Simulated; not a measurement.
# Sb2Mn2Nd, PBE: a self-consistent calculation at fixed positions

Program: an electronic-structure code (development build), plane waves with its own PAW datasets. The cell is a known structure type with other elements put in, then strained and with its atoms displaced. It was generated, and needn't be a real material.

## Input

Lengths are in Å, energies in eV and positions fractional. Keys for the starting density, mixing and convergence are left out.

```yaml
crystal:
  lattice:
    - [4.458165, 0.061295, -0.015453]
    - [-2.175999, 3.91098, 0.013209]
    - [-0.025902, 0.01061, 7.595976]
  atoms:
    - { symbol: Sb, position: [0.297142, 0.666887, 0.25775] }
    - { symbol: Sb, position: [0.758345, 0.30578, 0.767063] }
    - { symbol: Mn, position: [0.29984, 0.67073, 0.643343] }
    - { symbol: Mn, position: [0.699664, 0.28286, 0.347465] }
    - { symbol: Nd, position: [0.053313, 0.951755, 0.97314] }
kpoints:
  mp_grid: { grid: [5, 5, 3], shift: [0.5, 0.0, 0.5] }
magnetization:
  spin_polarized: false
scf:
  occupations: { method: fermi_dirac }
  lower_state_search: "off"
hamiltonian:
  pseudopotentials: { kind: paw }
  xc: pbe
basis:
  ecutwfc: 420
```

## Result

- Free energy: -28092.9883 eV per cell, -5618.5977 eV per atom (its zero depends on the PAW datasets)
- Energy extrapolated to zero smearing: -28092.5181 eV per cell
- Valence electrons: 74
- k-points at the start of the run: 38
- Spin: not polarised

Electrons near each atom are the smooth valence density's integral over a sphere (radii in Å: Sb 1.40, Mn 1.40, Nd 1.40). The spheres may overlap, only waves up to 11 Å⁻¹ are summed, and the values aren't ionic charges.

| Atom | Electrons |
|---|---|
| Sb 1 | 13.25 |
| Sb 2 | 13.33 |
| Mn 3 | 14.22 |
| Mn 4 | 14.17 |
| Nd 5 | 11.56 |

Long-wave Fourier components of the smooth valence density, as its integral over the cell times exp(-iG·r), in electrons:

| h k l | d, Å | Re | Im |
|---|---|---|---|
| 0 0 1 | 7.596 | -4.05 | 1.51 |
| 0 1 0 | 3.941 | -8.95 | 0.62 |
| 1 0 0 | 3.925 | -1.71 | -2.43 |
| 1 -1 0 | 3.835 | -29.0 | 2.21 |
| 0 0 2 | 3.798 | -19.7 | 5.70 |
| 0 1 1 | 3.502 | 12.5 | 1.51 |
| 1 0 -1 | 3.494 | 13.2 | -5.31 |
| 0 1 -1 | 3.494 | 11.1 | 0.59 |
| 1 0 1 | 3.481 | 9.72 | 4.37 |
| 1 -1 -1 | 3.434 | 15.7 | -7.26 |
| 1 -1 1 | 3.413 | 15.4 | -6.65 |
| 0 1 2 | 2.739 | 31.5 | 6.84 |
| 1 0 -2 | 2.736 | 26.9 | -4.69 |
| 0 1 -2 | 2.731 | -3.87 | -0.15 |

This state isn't known to be the ground state.
